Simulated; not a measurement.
# NbRu3, a composed functional: a self-consistent calculation at fixed positions

Program: an electronic-structure code (development build), plane waves with its own PAW datasets. The cell is disordered. It was generated, and needn't be a real material.

## Input

Lengths are in Å, energies in eV and positions fractional. Keys for the starting density, mixing and convergence are left out.

```yaml
crystal:
  lattice:
    - [4.758876, -0.415572, 0.409105]
    - [-0.132121, 3.470402, 0.597409]
    - [-0.187376, 0.222513, 3.704671]
  atoms:
    - { symbol: Nb, position: [0.262874, 0.858714, 0.342813] }
    - { symbol: Ru, position: [0.523466, 0.328924, 0.777097] }
    - { symbol: Ru, position: [0.751835, 0.716289, 0.190827] }
    - { symbol: Ru, position: [0.021668, 0.334815, 0.872415] }
kpoints:
  mp_grid: { grid: [4, 5, 5], shift: [0.5, 0.0, 0.5] }
magnetization:
  spin_polarized: false
scf:
  occupations: { method: fermi_dirac }
  lower_state_search: "off"
hamiltonian:
  pseudopotentials: { kind: paw }
  xc: { exchange: slater, correlation: none }
basis:
  ecutwfc: 420
```

## Result

- Free energy: -21273.2178 eV per cell, -5318.3045 eV per atom (its zero depends on the PAW datasets)
- Energy extrapolated to zero smearing: -21273.1408 eV per cell
- Valence electrons: 61
- k-points at the start of the run: 50
- Spin: not polarised

Electrons near each atom are the smooth valence density's integral over a sphere (radii in Å: Nb 1.40, Ru 1.40). The spheres may overlap, only waves up to 11 Å⁻¹ are summed, and the values aren't ionic charges.

| Atom | Electrons |
|---|---|
| Nb 1 | 11.75 |
| Ru 2 | 15.69 |
| Ru 3 | 15.64 |
| Ru 4 | 15.73 |

Long-wave Fourier components of the smooth valence density, as its integral over the cell times exp(-iG·r), in electrons:

| h k l | d, Å | Re | Im |
|---|---|---|---|
| 1 0 0 | 4.759 | -0.61 | 3.28 |
| 0 0 1 | 3.611 | 9.23 | 1.83 |
| 0 1 0 | 3.405 | -7.90 | -2.18 |
| 1 0 1 | 2.958 | 8.12 | 4.23 |
| 1 -1 0 | 2.939 | 3.34 | -5.93 |
| 0 1 1 | 2.831 | 19.1 | -15.4 |
| 1 0 -1 | 2.801 | 2.24 | 8.08 |
| 1 1 0 | 2.626 | -4.27 | -5.49 |
| 1 -1 -1 | 2.493 | 5.69 | 7.80 |
| 2 0 0 | 2.379 | 2.00 | -3.17 |
| 1 1 1 | 2.377 | -13.1 | 3.10 |
| 0 1 -1 | 2.230 | -24.1 | 2.10 |
| 1 -1 1 | 2.112 | 1.18 | 1.19 |
| 2 -1 0 | 2.069 | -3.33 | 21.0 |

This state isn't known to be the ground state.
